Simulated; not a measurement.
# Pb2Sb2Ga4Cl2, PBEsol: a self-consistent calculation at fixed positions

Program: an electronic-structure code (development build), plane waves with its own PAW datasets. The cell is a known structure type with other elements put in, at an estimated volume. It was generated, and needn't be a real material.

## Input

Lengths are in Å, energies in eV and positions fractional. Keys for the starting density, mixing and convergence are left out.

```yaml
crystal:
  lattice:
    - [5.982661, 0.0, 0.0]
    - [2.99133, -6.537362, 0.0]
    - [0.0, 0.0, -5.817158]
  atoms:
    - { symbol: Pb, position: [0.3812, 0.2376, 0.75] }
    - { symbol: Pb, position: [0.6188, 0.7624, 0.25] }
    - { symbol: Sb, position: [0.0795, 0.841, 0.75] }
    - { symbol: Sb, position: [0.9205, 0.159, 0.25] }
    - { symbol: Ga, position: [0.2183, 0.0, 0.0] }
    - { symbol: Ga, position: [0.7817, 0.0, 0.5] }
    - { symbol: Ga, position: [0.7817, 0.0, 0.0] }
    - { symbol: Ga, position: [0.2183, 0.0, 0.5] }
    - { symbol: Cl, position: [0.7458, 0.5084, 0.75] }
    - { symbol: Cl, position: [0.2542, 0.4916, 0.25] }
kpoints:
  mp_grid: { grid: [4, 3, 3], shift: [0.5, 0.5, 0.5] }
magnetization:
  spin_polarized: false
scf:
  occupations: { method: gaussian, width: 0.0393 }
  lower_state_search: "off"
hamiltonian:
  pseudopotentials: { kind: paw }
  xc: pbesol
basis:
  ecutwfc: 420
```

## Result

- Free energy: -53410.5303 eV per cell, -5341.0530 eV per atom (its zero depends on the PAW datasets)
- Energy extrapolated to zero smearing: -53410.5303 eV per cell
- Valence electrons: 124
- k-points at the start of the run: 12
- Spin: not polarised

Electrons near each atom are the smooth valence density's integral over a sphere (radii in Å: Pb 1.40, Sb 1.40, Ga 1.40, Cl 1.28). The spheres may overlap, only waves up to 11 Å⁻¹ are summed, and the values aren't ionic charges.

| Atom | Electrons |
|---|---|
| Pb 1 | 12.06 |
| Pb 2 | 12.06 |
| Sb 3 | 14.01 |
| Sb 4 | 14.01 |
| Ga 5 | 12.84 |
| Ga 6 | 12.84 |
| Ga 7 | 12.84 |
| Ga 8 | 12.84 |
| Cl 9 | 6.09 |
| Cl 10 | 6.09 |

Long-wave Fourier components of the smooth valence density, as its integral over the cell times exp(-iG·r), in electrons:

| h k l | d, Å | Re | Im |
|---|---|---|---|
| 0 1 0 | 6.537 | 51.0 | 0.00 |
| 1 0 0 | 5.440 | 14.1 | 0.00 |
| 1 1 0 | 5.440 | 14.1 | 0.00 |
| 0 1 1 | 4.346 | 0.34 | 0.00 |
| 0 1 -1 | 4.346 | -0.34 | 0.00 |
| 1 0 1 | 3.973 | 13.5 | 0.00 |
| 1 0 -1 | 3.973 | -13.5 | 0.00 |
| 1 1 1 | 3.973 | -13.5 | 0.00 |
| 1 1 -1 | 3.973 | 13.5 | 0.00 |
| 1 2 0 | 3.523 | 20.6 | 0.00 |
| 1 -1 0 | 3.523 | 20.6 | 0.00 |
| 0 2 0 | 3.269 | 22.2 | 0.00 |
| 1 2 1 | 3.013 | -36.7 | 0.00 |
| 1 2 -1 | 3.013 | 36.7 | 0.00 |

This state isn't known to be the ground state.
